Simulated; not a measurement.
# W, a composed functional: a self-consistent calculation at fixed positions

Program: an electronic-structure code (development build), plane waves with its own PAW datasets. The cell matches entry 9006514 of the Crystallography Open Database, at 0.997 times its volume per atom.

## Input

Lengths are in Å, energies in eV and positions fractional. Keys for the starting density, mixing and convergence are left out.

```yaml
crystal:
  lattice:
    - [-1.60672716, 1.60672716, 1.60672716]
    - [1.60672716, -1.60672716, 1.60672716]
    - [1.60672716, 1.60672716, -1.60672716]
  atoms:
    - { symbol: W, position: [0.0, 0.0, 0.0], spin: 1.0 }
kpoints:
  mp_grid: { grid: [5, 5, 5], shift: [0, 0, 0] }
magnetization:
  spin_polarized: true
scf:
  occupations: { method: fermi_dirac, width: 0.0215 }
hamiltonian:
  pseudopotentials: { kind: paw }
  xc:
    exchange: pbe
    correlation: pbe
    exx: { coeff: 0.456, omega: 0.308 }
basis:
  ecutwfc: 420
```

## Result

The hybrid ran on the mesh above. Its free energy and density were then corrected to a 8×8×8 mesh, by adding the change that a PBE run showed between the two meshes.

- Free energy: -10386.5605 eV per cell, -10386.5605 eV per atom (its zero depends on the PAW datasets)
- Valence electrons: 14
- k-points at the start of the run: 10
- Spin: collinear, with every site's spin moment under 0.01 μB

Electrons near each atom are the smooth valence density's integral over a sphere (radii in Å: W 1.40). The spheres may overlap, only waves up to 11 Å⁻¹ are summed, and the values aren't ionic charges.

| Atom | Electrons |
|---|---|
| W 1 | 12.50 |

Long-wave Fourier components of the smooth valence density, as its integral over the cell times exp(-iG·r), in electrons:

| h k l | d, Å | Re | Im |
|---|---|---|---|
| 1 0 0 | 2.272 | 4.84 | 0.00 |
| 0 0 1 | 2.272 | 4.84 | 0.00 |
| 0 1 0 | 2.272 | 4.84 | 0.00 |
| 0 1 -1 | 2.272 | 4.84 | 0.00 |
| 1 0 -1 | 2.272 | 4.84 | 0.00 |
| 1 -1 0 | 2.272 | 4.84 | 0.00 |
| 1 1 -1 | 1.607 | 2.19 | 0.00 |
| 1 -1 1 | 1.607 | 2.19 | 0.00 |
| 1 -1 -1 | 1.607 | 2.19 | 0.00 |
| 1 0 1 | 1.312 | 1.09 | 0.00 |
| 1 1 0 | 1.312 | 1.09 | 0.00 |
| 0 1 1 | 1.312 | 1.09 | 0.00 |
| 0 1 -2 | 1.312 | 1.09 | 0.00 |
| 0 2 -1 | 1.312 | 1.09 | 0.00 |

This state isn't known to be the ground state.
